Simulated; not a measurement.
# Ge2BaAl2, a composed functional: a self-consistent calculation at fixed positions

Program: an electronic-structure code (development build), plane waves with its own PAW datasets. The cell is a known structure type with other elements put in, at an estimated volume, with no exact symmetry. It was generated, and needn't be a real material.

## Input

Lengths are in Å, energies in eV and positions fractional. Keys for the starting density, mixing and convergence are left out.

```yaml
crystal:
  lattice:
    - [-0.05398681, 4.02072447, -0.01584525]
    - [4.04063267, -0.05398681, 0.02670355]
    - [1.95040266, 2.00883726, -6.42285267]
  atoms:
    - { symbol: Ge, position: [0.435459, 0.344196, 0.275492] }
    - { symbol: Ge, position: [0.644571, 0.671521, 0.634706] }
    - { symbol: Ba, position: [0.009741, 0.970009, 0.997462] }
    - { symbol: Al, position: [0.765506, 0.219286, 0.51118] }
    - { symbol: Al, position: [0.195612, 0.684023, 0.471642] }
kpoints:
  mp_grid: { grid: [5, 5, 3], shift: [0.0, 0.5, 0.5] }
magnetization:
  spin_polarized: false
scf:
  occupations: { method: fermi_dirac }
  lower_state_search: "off"
hamiltonian:
  pseudopotentials: { kind: paw }
  xc:
    exchange: { pbe: { weight: 1.0, kappa: 1.264, mu: 0.2449 } }
    correlation: pbesol
basis:
  ecutwfc: 420
```

## Result

- Free energy: -15719.5412 eV per cell, -3143.9082 eV per atom (its zero depends on the PAW datasets)
- Energy extrapolated to zero smearing: -15719.5297 eV per cell
- Valence electrons: 44
- k-points at the start of the run: 38
- Spin: not polarised

Electrons near each atom are the smooth valence density's integral over a sphere (radii in Å: Ge 1.40, Ba 1.40, Al 1.40). The spheres may overlap, only waves up to 11 Å⁻¹ are summed, and the values aren't ionic charges.

| Atom | Electrons |
|---|---|
| Ge 1 | 13.35 |
| Ge 2 | 13.71 |
| Ba 3 | 7.40 |
| Al 4 | 2.85 |
| Al 5 | 2.80 |

Long-wave Fourier components of the smooth valence density, as its integral over the cell times exp(-iG·r), in electrons:

| h k l | d, Å | Re | Im |
|---|---|---|---|
| 0 0 1 | 6.428 | -7.15 | -3.20 |
| 0 1 0 | 3.868 | -6.84 | 1.45 |
| 1 0 1 | 3.845 | -0.59 | -0.52 |
| 0 1 1 | 3.839 | -6.60 | -1.65 |
| 1 0 0 | 3.828 | -11.6 | 4.15 |
| 0 0 2 | 3.214 | -5.71 | -6.64 |
| 0 1 -1 | 2.959 | 21.5 | -5.73 |
| 1 0 2 | 2.943 | 21.6 | 5.81 |
| 1 0 -1 | 2.921 | 17.9 | -9.01 |
| 0 1 2 | 2.920 | 19.4 | 9.89 |
| 1 -1 0 | 2.888 | 19.7 | -4.20 |
| 1 1 1 | 2.812 | 20.2 | -0.27 |
| 1 -1 1 | 2.649 | -9.98 | -1.70 |
| 1 -1 -1 | 2.620 | 1.83 | -0.25 |

This state isn't known to be the ground state.
